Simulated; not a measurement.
# Ca4B4Ge4, a composed functional: a self-consistent calculation at fixed positions

Program: an electronic-structure code (development build), plane waves with its own PAW datasets. The cell is a known structure type with other elements put in, then strained and with its atoms displaced. It was generated, and needn't be a real material.

## Input

Lengths are in Å, energies in eV and positions fractional. Keys for the starting density, mixing and convergence are left out.

```yaml
crystal:
  lattice:
    - [3.799121, 0.031568, -0.033902]
    - [-1.872222, 3.31858, 0.041834]
    - [-0.138937, 0.117751, 15.683624]
  atoms:
    - { symbol: Ca, position: [0.974456, 0.967678, 0.24626] }
    - { symbol: Ca, position: [0.027835, 0.024603, 0.743186] }
    - { symbol: B, position: [0.358422, 0.647027, 0.145334] }
    - { symbol: B, position: [0.634993, 0.320159, 0.645309] }
    - { symbol: B, position: [0.354141, 0.682532, 0.354001] }
    - { symbol: B, position: [0.603981, 0.330332, 0.863865] }
    - { symbol: Ge, position: [0.290231, 0.644109, 0.612433] }
    - { symbol: Ge, position: [0.670312, 0.326733, 0.117813] }
    - { symbol: Ge, position: [0.381884, 0.680443, 0.878731] }
    - { symbol: Ge, position: [0.718229, 0.348107, 0.39112] }
    - { symbol: Ca, position: [0.987814, 0.012342, 0.99517] }
    - { symbol: Ca, position: [0.025736, 0.080723, 0.502684] }
kpoints:
  mp_grid: { grid: [5, 5, 2], shift: [0.5, 0.0, 0.0] }
magnetization:
  spin_polarized: false
scf:
  occupations: { method: gaussian, width: 0.1434 }
  lower_state_search: "off"
hamiltonian:
  pseudopotentials: { kind: paw }
  xc: { exchange: { pbe: 0.72, b88: 0.28 }, correlation: pbe }
basis:
  ecutwfc: 420
```

## Result

- Free energy: -25088.0571 eV per cell, -2090.6714 eV per atom (its zero depends on the PAW datasets)
- Energy extrapolated to zero smearing: -25088.0323 eV per cell
- Valence electrons: 108
- k-points at the start of the run: 26
- Spin: not polarised

Electrons near each atom are the smooth valence density's integral over a sphere (radii in Å: Ca 1.40, B 1.15, Ge 1.40). The spheres may overlap, only waves up to 11 Å⁻¹ are summed, and the values aren't ionic charges.

| Atom | Electrons |
|---|---|
| Ca 1 | 8.65 |
| Ca 2 | 8.67 |
| B 3 | 2.62 |
| B 4 | 2.62 |
| B 5 | 2.55 |
| B 6 | 2.72 |
| Ge 7 | 13.25 |
| Ge 8 | 13.22 |
| Ge 9 | 13.37 |
| Ge 10 | 13.19 |
| Ca 11 | 8.61 |
| Ca 12 | 8.74 |

Long-wave Fourier components of the smooth valence density, as its integral over the cell times exp(-iG·r), in electrons:

| h k l | d, Å | Re | Im |
|---|---|---|---|
| 0 0 1 | 15.680 | -1.07 | 0.79 |
| 0 0 2 | 7.840 | 4.05 | -0.94 |
| 0 0 3 | 5.227 | -2.73 | 0.67 |
| 0 0 4 | 3.920 | -21.7 | 2.57 |
| 0 1 0 | 3.334 | -1.12 | -3.42 |
| 1 0 0 | 3.324 | 2.62 | 1.25 |
| 1 -1 0 | 3.277 | -0.20 | 4.40 |
| 0 1 1 | 3.271 | -13.2 | 3.07 |
| 1 0 -1 | 3.257 | -27.6 | 5.03 |
| 0 1 -1 | 3.251 | 19.3 | 2.43 |
| 1 0 1 | 3.247 | 16.0 | 0.61 |
| 1 -1 -1 | 3.222 | 22.0 | -3.38 |
| 1 -1 1 | 3.193 | -13.4 | 1.75 |
| 0 0 5 | 3.136 | 1.40 | -0.52 |

This state isn't known to be the ground state.
